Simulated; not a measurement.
# Co2GaTi, PBE: a self-consistent calculation at fixed positions

Program: an electronic-structure code (development build), plane waves with its own PAW datasets. The cell is a known structure type with other elements put in, at an estimated volume. It was generated, and needn't be a real material.

## Input

Lengths are in Å, energies in eV and positions fractional. Keys for the starting density, mixing and convergence are left out.

```yaml
crystal:
  lattice:
    - [0.0, 2.903661, 2.903661]
    - [2.903661, 0.0, 2.903661]
    - [2.903661, 2.903661, 0.0]
  atoms:
    - { symbol: Co, position: [0.25, 0.25, 0.25] }
    - { symbol: Co, position: [0.75, 0.75, 0.75] }
    - { symbol: Ga, position: [0.0, 0.0, 0.0] }
    - { symbol: Ti, position: [0.5, 0.5, 0.5] }
kpoints:
  mp_grid: { grid: [5, 5, 5], shift: [0.0, 0.0, 0.0] }
magnetization:
  spin_polarized: false
scf:
  occupations: { method: fermi_dirac }
  lower_state_search: "off"
hamiltonian:
  pseudopotentials: { kind: paw }
  xc: pbe
basis:
  ecutwfc: 420
```

## Result

- Free energy: -16537.0423 eV per cell, -4134.2606 eV per atom (its zero depends on the PAW datasets)
- Energy extrapolated to zero smearing: -16536.9798 eV per cell
- Valence electrons: 59
- k-points at the start of the run: 10
- Spin: not polarised

Electrons near each atom are the smooth valence density's integral over a sphere (radii in Å: Co 1.39, Ga 1.40, Ti 1.40). The spheres may overlap, only waves up to 11 Å⁻¹ are summed, and the values aren't ionic charges.

| Atom | Electrons |
|---|---|
| Co 1 | 16.88 |
| Co 2 | 16.88 |
| Ga 3 | 12.46 |
| Ti 4 | 11.17 |

Long-wave Fourier components of the smooth valence density, as its integral over the cell times exp(-iG·r), in electrons:

| h k l | d, Å | Re | Im |
|---|---|---|---|
| 0 0 1 | 3.353 | 1.70 | 0.00 |
| 0 1 0 | 3.353 | 1.70 | 0.00 |
| 1 0 0 | 3.353 | 1.70 | 0.00 |
| 1 1 1 | 3.353 | 1.70 | 0.00 |
| 0 1 1 | 2.904 | -8.80 | 0.00 |
| 1 0 1 | 2.904 | -8.80 | 0.00 |
| 1 1 0 | 2.904 | -8.80 | 0.00 |
| 0 1 -1 | 2.053 | 31.5 | 0.00 |
| 1 0 -1 | 2.053 | 31.5 | 0.00 |
| 1 1 2 | 2.053 | 31.5 | 0.00 |
| 1 2 1 | 2.053 | 31.5 | 0.00 |
| 1 -1 0 | 2.053 | 31.5 | 0.00 |
| 2 1 1 | 2.053 | 31.5 | 0.00 |
| 0 1 2 | 1.751 | 2.24 | 0.00 |

This state isn't known to be the ground state.
